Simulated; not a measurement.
# Sc2Cu2Sb2O2, PBE +U: a self-consistent calculation at fixed positions

Program: an electronic-structure code (development build), plane waves with its own PAW datasets. The cell is a known structure type with other elements put in, then strained and with its atoms displaced. It was generated, and needn't be a real material.

## Input

Lengths are in Å, energies in eV and positions fractional. Keys for the starting density, mixing and convergence are left out.

```yaml
crystal:
  lattice:
    - [3.89777, -0.009584, 0.028896]
    - [-0.009584, 3.996226, -0.031806]
    - [0.062714, -0.069028, 8.364175]
  atoms:
    - { symbol: Sc, position: [0.279839, 0.254785, 0.657073] }
    - { symbol: Sc, position: [0.737889, 0.713327, 0.302992] }
    - { symbol: Cu, position: [0.72383, 0.229596, 0.999196] }
    - { symbol: Cu, position: [0.259915, 0.758618, 0.995188] }
    - { symbol: Sb, position: [0.250696, 0.23507, 0.207522] }
    - { symbol: Sb, position: [0.739559, 0.757846, 0.813273] }
    - { symbol: O, position: [0.747477, 0.256413, 0.49248] }
    - { symbol: O, position: [0.228977, 0.733732, 0.489295] }
kpoints:
  mp_grid: { grid: [5, 5, 2], shift: [0.5, 0.0, 0.5] }
magnetization:
  spin_polarized: true
scf:
  occupations: { method: gaussian, width: 0.0962 }
hamiltonian:
  pseudopotentials: { kind: paw }
  xc: pbe
  hubbard:
    projectors: all-electron-ortho-atomic
    sites: [{ species: Cu, l: d, u_eff: 3.6 }]
basis:
  ecutwfc: 420
```

## Result

- Free energy: -31627.6309 eV per cell, -3953.4539 eV per atom (its zero depends on the PAW datasets)
- Energy extrapolated to zero smearing: -31627.6226 eV per cell
- Valence electrons: 102
- k-points at the start of the run: 25
- Spin: collinear, with every site's spin moment under 0.01 μB

Electrons near each atom are the smooth valence density's integral over a sphere (radii in Å: Sc 1.40, Cu 1.40, Sb 1.40, O 0.95). The spheres may overlap, only waves up to 11 Å⁻¹ are summed, and the values aren't ionic charges.

| Atom | Electrons |
|---|---|
| Sc 1 | 9.34 |
| Sc 2 | 9.44 |
| Cu 3 | 18.80 |
| Cu 4 | 18.82 |
| Sb 5 | 13.32 |
| Sb 6 | 13.39 |
| O 7 | 5.49 |
| O 8 | 5.47 |

Long-wave Fourier components of the smooth valence density, as its integral over the cell times exp(-iG·r), in electrons:

| h k l | d, Å | Re | Im |
|---|---|---|---|
| 0 0 1 | 8.363 | 25.0 | -1.74 |
| 0 0 2 | 4.181 | 16.7 | 2.25 |
| 0 1 0 | 3.996 | 1.76 | 0.00 |
| 1 0 0 | 3.897 | -5.81 | 0.00 |
| 0 1 -1 | 3.628 | 11.6 | 2.03 |
| 0 1 1 | 3.583 | -2.15 | 4.03 |
| 1 0 1 | 3.553 | -9.63 | 1.26 |
| 1 0 -1 | 3.513 | 2.68 | 3.75 |
| 0 1 -2 | 2.912 | 23.0 | -0.09 |
| 1 0 2 | 2.872 | -20.2 | -0.73 |
| 0 1 2 | 2.866 | -18.3 | -1.68 |
| 1 0 -2 | 2.830 | 17.0 | -1.46 |
| 1 -1 0 | 2.797 | -8.56 | -2.47 |
| 0 0 3 | 2.788 | 16.6 | 7.13 |

This state isn't known to be the ground state.
